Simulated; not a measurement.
# Sb2Te4Sn, PBE: a self-consistent calculation at fixed positions

Program: an electronic-structure code (development build), plane waves with its own PAW datasets. The cell matches entry 1541874 of the Crystallography Open Database, at 0.987 times its volume per atom.

## Input

Lengths are in Å, energies in eV and positions fractional. Keys for the starting density, mixing and convergence are left out.

```yaml
crystal:
  lattice:
    - [4.290724, 0.0, 0.0]
    - [-2.145362, 3.715877, 0.0]
    - [-2.145362, 1.238626, 13.837835]
  atoms:
    - { symbol: Sb, position: [0.432, 0.568, 0.296] }
    - { symbol: Sb, position: [0.568, 0.432, 0.704] }
    - { symbol: Te, position: [0.146, 0.854, 0.438] }
    - { symbol: Te, position: [0.854, 0.146, 0.562] }
    - { symbol: Sn, position: [0.0, 0.0, 0.0] }
    - { symbol: Te, position: [0.284, 0.716, 0.852] }
    - { symbol: Te, position: [0.716, 0.284, 0.148] }
kpoints:
  mp_grid: { grid: [5, 5, 2], shift: [0.5, 0.5, 0.0] }
magnetization:
  spin_polarized: false
scf:
  occupations: { method: gaussian, width: 0.0401 }
  lower_state_search: "off"
hamiltonian:
  pseudopotentials: { kind: paw }
  xc: pbe
basis:
  ecutwfc: 420
```

## Result

- Free energy: -46913.2644 eV per cell, -6701.8949 eV per atom (its zero depends on the PAW datasets)
- Energy extrapolated to zero smearing: -46913.2640 eV per cell
- Valence electrons: 108
- k-points at the start of the run: 18
- Spin: not polarised

Electrons near each atom are the smooth valence density's integral over a sphere (radii in Å: Sb 1.40, Te 1.40, Sn 1.40). The spheres may overlap, only waves up to 11 Å⁻¹ are summed, and the values aren't ionic charges.

| Atom | Electrons |
|---|---|
| Sb 1 | 12.87 |
| Sb 2 | 12.87 |
| Te 3 | 14.05 |
| Te 4 | 14.05 |
| Sn 5 | 12.02 |
| Te 6 | 14.03 |
| Te 7 | 14.03 |

Long-wave Fourier components of the smooth valence density, as its integral over the cell times exp(-iG·r), in electrons:

| h k l | d, Å | Re | Im |
|---|---|---|---|
| 0 0 1 | 13.838 | -4.87 | 0.00 |
| 0 0 2 | 6.919 | 2.18 | 0.00 |
| 0 0 3 | 4.613 | -4.72 | 0.00 |
| 1 0 0 | 3.701 | -0.52 | 0.00 |
| 1 -1 -1 | 3.701 | -0.52 | 0.00 |
| 0 1 0 | 3.701 | -0.52 | 0.00 |
| 1 0 -1 | 3.658 | -2.77 | 0.00 |
| 1 -1 0 | 3.658 | -2.76 | 0.00 |
| 0 1 1 | 3.658 | -2.77 | 0.00 |
| 1 0 1 | 3.498 | 2.03 | 0.00 |
| 1 -1 -2 | 3.498 | 2.03 | 0.00 |
| 0 1 -1 | 3.498 | 2.03 | 0.00 |
| 0 0 4 | 3.459 | -0.55 | 0.00 |
| 1 0 -2 | 3.392 | -1.49 | 0.00 |

This state isn't known to be the ground state.
